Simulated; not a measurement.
# Cd3Ni, HSE06: a self-consistent calculation at fixed positions

Program: an electronic-structure code (development build), plane waves with its own PAW datasets. The cell is a known structure type with other elements put in, at an estimated volume. It was generated, and needn't be a real material.

## Input

Lengths are in Å, energies in eV and positions fractional. Keys for the starting density, mixing and convergence are left out.

```yaml
crystal:
  lattice:
    - [4.126969, 0.0, 0.0]
    - [0.0, 4.126969, 0.0]
    - [0.0, 0.0, 4.126969]
  atoms:
    - { symbol: Cd, position: [0.0, 0.5, 0.5] }
    - { symbol: Cd, position: [0.5, 0.0, 0.5] }
    - { symbol: Cd, position: [0.5, 0.5, 0.0] }
    - { symbol: Ni, position: [0.0, 0.0, 0.0], spin: 2.0 }
kpoints:
  mp_grid: { grid: [3, 3, 3], shift: [0, 0, 0] }
magnetization:
  spin_polarized: true
scf:
  occupations: { method: fermi_dirac }
hamiltonian:
  pseudopotentials: { kind: paw }
  xc: hse06
basis:
  ecutwfc: 420
```

## Result

The hybrid ran on the mesh above. Its free energy and density were then corrected to a 4×4×4 mesh, by adding the change that a PBE run showed between the two meshes.

- Free energy: -30611.9341 eV per cell, -7652.9835 eV per atom (its zero depends on the PAW datasets)
- Valence electrons: 78
- k-points at the start of the run: 4
- Spin: collinear, with every site's spin moment under 0.01 μB

Electrons near each atom are the smooth valence density's integral over a sphere (radii in Å: Cd 1.40, Ni 1.38). The spheres may overlap, only waves up to 11 Å⁻¹ are summed, and the values aren't ionic charges.

| Atom | Electrons |
|---|---|
| Cd 1 | 18.87 |
| Cd 2 | 18.87 |
| Cd 3 | 18.87 |
| Ni 4 | 17.43 |

Long-wave Fourier components of the smooth valence density, as its integral over the cell times exp(-iG·r), in electrons:

| h k l | d, Å | Re | Im |
|---|---|---|---|
| 0 0 1 | 4.127 | -0.44 | 0.00 |
| 0 1 0 | 4.127 | -0.44 | 0.00 |
| 1 0 0 | 4.127 | -0.44 | 0.00 |
| 0 1 1 | 2.918 | 0.31 | 0.00 |
| 0 1 -1 | 2.918 | 0.31 | 0.00 |
| 1 0 1 | 2.918 | 0.31 | 0.00 |
| 1 0 -1 | 2.918 | 0.31 | 0.00 |
| 1 1 0 | 2.918 | 0.31 | 0.00 |
| 1 -1 0 | 2.918 | 0.31 | 0.00 |
| 1 1 1 | 2.383 | 45.5 | 0.00 |
| 1 1 -1 | 2.383 | 45.5 | 0.00 |
| 1 -1 1 | 2.383 | 45.5 | 0.00 |
| 1 -1 -1 | 2.383 | 45.5 | 0.00 |
| 0 0 2 | 2.063 | 39.6 | 0.00 |

This state isn't known to be the ground state.
